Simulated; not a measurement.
# CuCl2Ca2O2, r2SCAN +U: a self-consistent calculation at fixed positions

Program: an electronic-structure code (development build), plane waves with its own PAW datasets. The cell is strained, with displaced atoms. It was generated, and needn't be a real material.

## Input

Lengths are in Å, energies in eV and positions fractional. Keys for the starting density, mixing and convergence are left out.

```yaml
crystal:
  lattice:
    - [3.2e-05, 3.812434, 0.002201]
    - [3.827809, 3.2e-05, -0.002392]
    - [1.918568, 1.901957, -7.411431]
  atoms:
    - { symbol: Cu, position: [0.539855, 0.46086, 0.999485], spin: 1.0 }
    - { symbol: Cl, position: [0.324131, 0.314662, 0.363877] }
    - { symbol: Cl, position: [0.707736, 0.702938, 0.613687] }
    - { symbol: Ca, position: [0.09232, 0.107734, 0.792542] }
    - { symbol: Ca, position: [0.908267, 0.914725, 0.202769] }
    - { symbol: O, position: [0.515515, 0.001606, 0.992041] }
    - { symbol: O, position: [0.985425, 0.494555, 6.2e-05] }
kpoints:
  mp_grid: { grid: [5, 5, 3], shift: [0.5, 0.5, 0.5] }
magnetization:
  spin_polarized: true
scf:
  occupations: { method: fermi_dirac, width: 0.0755 }
hamiltonian:
  pseudopotentials: { kind: paw }
  xc: r2scan
  hubbard:
    projectors: all-electron-ortho-atomic
    sites: [{ species: Cu, l: d, u_eff: 1.15 }]
basis:
  ecutwfc: 500
```

## Result

- Free energy: -13588.8342 eV per cell, -1941.2620 eV per atom (its zero depends on the PAW datasets)
- Energy extrapolated to zero smearing: -13588.8233 eV per cell
- Valence electrons: 65
- k-points at the start of the run: 38
- Spin: collinear
- Total spin moment of the cell: about 0.3 μB

Electrons near each atom are the smooth valence density's integral over a sphere (radii in Å: Cu 1.40, Cl 1.28, Ca 1.40, O 0.95). The spheres may overlap, only waves up to 11 Å⁻¹ are summed, and the values aren't ionic charges. The spin moments are the program's own, from other spheres that don't overlap.

| Atom | Electrons | Spin moment, μB |
|---|---|---|
| Cu 1 | 19.85 | 0.19 |
| Cl 2 | 6.29 | 0.00 |
| Cl 3 | 6.27 | 0.00 |
| Ca 4 | 8.48 | 0.00 |
| Ca 5 | 8.49 | 0.00 |
| O 6 | 5.78 | 0.03 |
| O 7 | 5.82 | 0.03 |

Eigenvalues of the Hubbard occupation matrices (spin up; spin down):

- Cu 1 3d: 0.84 0.97 0.99 1.00 1.00; 0.66 0.97 0.99 1.00 1.00

Long-wave Fourier components of the smooth valence density, as the integral over the cell of the density times exp(-iG·r), in electrons:

| h k l | d, Å | Re | Im |
|---|---|---|---|
| 0 0 1 | 7.411 | 25.6 | -0.21 |
| 0 1 1 | 3.707 | -8.88 | -4.48 |
| 0 0 2 | 3.706 | 14.8 | 0.28 |
| 0 1 0 | 3.705 | -7.59 | -4.64 |
| 1 0 0 | 3.693 | -7.45 | 5.17 |
| 1 0 1 | 3.691 | -8.99 | 4.77 |
| 0 1 2 | 3.028 | -11.7 | -2.61 |
| 0 1 -1 | 3.024 | -11.1 | -4.46 |
| 1 0 -1 | 3.020 | -10.8 | 3.68 |
| 1 0 2 | 3.017 | -12.0 | 4.05 |
| 1 1 1 | 2.701 | 21.5 | -1.39 |
| 1 -1 0 | 2.701 | 19.9 | -6.03 |
| 1 -1 -1 | 2.539 | 3.02 | -5.50 |
| 1 1 2 | 2.538 | 3.60 | -0.47 |

This state isn't known to be the ground state.
